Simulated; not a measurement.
# InSiTe3, a composed functional: a self-consistent calculation at fixed positions

Program: an electronic-structure code (development build), plane waves with its own PAW datasets. The cell is a known structure type with other elements put in, at an estimated volume, with no exact symmetry. It was generated, and needn't be a real material.

## Input

Lengths are in Å, energies in eV and positions fractional. Keys for the starting density, mixing and convergence are left out.

```yaml
crystal:
  lattice:
    - [3.49923655, 6.02331762, 0.07953548]
    - [-3.35807853, 5.9418201, 0.0814156]
    - [-0.0018969, 0.09370399, 7.07065193]
  atoms:
    - { symbol: In, position: [0.333242, 0.332946, 0.507151] }
    - { symbol: Si, position: [0.997717, 0.008028, 0.346641] }
    - { symbol: Te, position: [0.000286, 0.64986, 0.227669] }
    - { symbol: Te, position: [0.3382, 0.006727, 0.234048] }
    - { symbol: Te, position: [0.659533, 0.339844, 0.233668] }
kpoints:
  mp_grid: { grid: [3, 3, 3], shift: [0.0, 0.5, 0.5] }
magnetization:
  spin_polarized: false
scf:
  occupations: { method: cold, width: 0.2849 }
  lower_state_search: "off"
hamiltonian:
  pseudopotentials: { kind: paw }
  xc: { exchange: pbe, correlation: lda }
basis:
  ecutwfc: 420
```

## Result

- Free energy: -27421.4376 eV per cell, -5484.2875 eV per atom (its zero depends on the PAW datasets)
- Energy extrapolated to zero smearing: -27421.4385 eV per cell
- Valence electrons: 65
- k-points at the start of the run: 14
- Spin: not polarised

Electrons near each atom are the smooth valence density's integral over a sphere (radii in Å: In 1.40, Si 1.40, Te 1.40). The spheres may overlap, only waves up to 11 Å⁻¹ are summed, and the values aren't ionic charges.

| Atom | Electrons |
|---|---|
| In 1 | 11.37 |
| Si 2 | 3.27 |
| Te 3 | 14.05 |
| Te 4 | 14.11 |
| Te 5 | 14.13 |

Long-wave Fourier components of the smooth valence density, as the integral over the cell of the density times exp(-iG·r), in electrons:

| h k l | d, Å | Re | Im |
|---|---|---|---|
| 0 0 1 | 7.069 | -8.33 | -44.7 |
| 1 0 0 | 6.010 | -3.58 | -9.62 |
| 1 1 0 | 5.980 | -4.79 | 9.20 |
| 0 1 0 | 5.888 | -4.39 | -10.7 |
| 1 1 1 | 4.627 | 2.65 | -8.47 |
| 1 0 1 | 4.607 | 4.49 | 7.35 |
| 0 1 1 | 4.556 | 2.60 | 8.34 |
| 1 0 -1 | 4.551 | 3.83 | 9.78 |
| 1 1 -1 | 4.506 | 4.05 | -7.82 |
| 0 1 -1 | 4.493 | 3.97 | 9.42 |
| 0 0 2 | 3.534 | -23.2 | -6.43 |
| 2 1 0 | 3.482 | -6.22 | 27.2 |
| 1 -1 0 | 3.428 | -5.85 | -27.0 |
| 1 2 0 | 3.411 | -5.12 | -27.2 |

This state isn't known to be the ground state.
